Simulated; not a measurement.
# B3La3Pt6, r2SCAN: a self-consistent calculation at fixed positions

Program: an electronic-structure code (development build), plane waves with its own PAW datasets. The cell is a slab in vacuum. It was generated, and needn't be a real material.

## Input

Lengths are in Å, energies in eV and positions fractional. Keys for the starting density, mixing and convergence are left out.

```yaml
crystal:
  lattice:
    - [7.791697, 0.0, 0.0]
    - [-0.01943, -5.463041, 0.0]
    - [0.0, 0.0, 17.315323]
  atoms:
    - { symbol: B, position: [0.505092, 0.861308, 0.083322] }
    - { symbol: B, position: [0.820987, 0.368254, 0.067312] }
    - { symbol: B, position: [0.161689, 0.114444, 0.210814] }
    - { symbol: La, position: [0.004946, 0.838871, 0.070633] }
    - { symbol: La, position: [0.332647, 0.371739, 0.074673] }
    - { symbol: La, position: [0.675458, 0.125788, 0.21236] }
    - { symbol: Pt, position: [0.001931, 0.841157, 0.247426] }
    - { symbol: Pt, position: [0.343541, 0.843162, 0.162704] }
    - { symbol: Pt, position: [0.648277, 0.600039, 0.130293] }
    - { symbol: Pt, position: [0.008042, 0.407836, 0.17106] }
    - { symbol: Pt, position: [0.340133, 0.377836, 0.254596] }
    - { symbol: Pt, position: [0.665666, 0.125706, 0.022851] }
kpoints:
  mp_grid: { grid: [3, 4, 1], shift: [0.5, 0.5, 0.0] }
magnetization:
  spin_polarized: false
scf:
  occupations: { method: fermi_dirac, width: 0.0134 }
  lower_state_search: "off"
hamiltonian:
  pseudopotentials: { kind: paw }
  xc: r2scan
basis:
  ecutwfc: 500
```

## Result

- Free energy: -94486.8223 eV per cell, -7873.9019 eV per atom (its zero depends on the PAW datasets)
- Energy extrapolated to zero smearing: -94486.8200 eV per cell
- Valence electrons: 150
- k-points at the start of the run: 6
- Spin: not polarised

Electrons near each atom are the smooth valence density's integral over a sphere (radii in Å: B 1.15, La 1.40, Pt 1.40). The spheres may overlap, only waves up to 11 Å⁻¹ are summed, and the values aren't ionic charges.

| Atom | Electrons |
|---|---|
| B 1 | 3.37 |
| B 2 | 2.93 |
| B 3 | 3.04 |
| La 4 | 8.19 |
| La 5 | 8.24 |
| La 6 | 8.18 |
| Pt 7 | 17.02 |
| Pt 8 | 17.35 |
| Pt 9 | 17.30 |
| Pt 10 | 17.13 |
| Pt 11 | 16.91 |
| Pt 12 | 17.17 |

Long-wave Fourier components of the smooth valence density, as the integral over the cell of the density times exp(-iG·r), in electrons:

| h k l | d, Å | Re | Im |
|---|---|---|---|
| 0 0 1 | 17.315 | 74.4 | -107 |
| 0 0 2 | 8.658 | -31.8 | -75.5 |
| 1 0 0 | 7.792 | -2.92 | -0.98 |
| 1 0 1 | 7.105 | -21.2 | 8.20 |
| 1 0 -1 | 7.105 | 2.81 | 17.0 |
| 1 0 2 | 5.792 | -11.6 | 29.4 |
| 1 0 -2 | 5.792 | -17.7 | 20.2 |
| 0 0 3 | 5.772 | -31.7 | 2.13 |
| 0 1 0 | 5.463 | -2.86 | -1.30 |
| 0 1 1 | 5.210 | 5.88 | 5.64 |
| 0 1 -1 | 5.210 | -3.04 | -10.0 |
| 1 0 3 | 4.638 | 11.3 | 24.4 |
| 1 0 -3 | 4.638 | -21.7 | -2.50 |
| 0 1 2 | 4.620 | 18.0 | 1.25 |

This state isn't known to be the ground state.
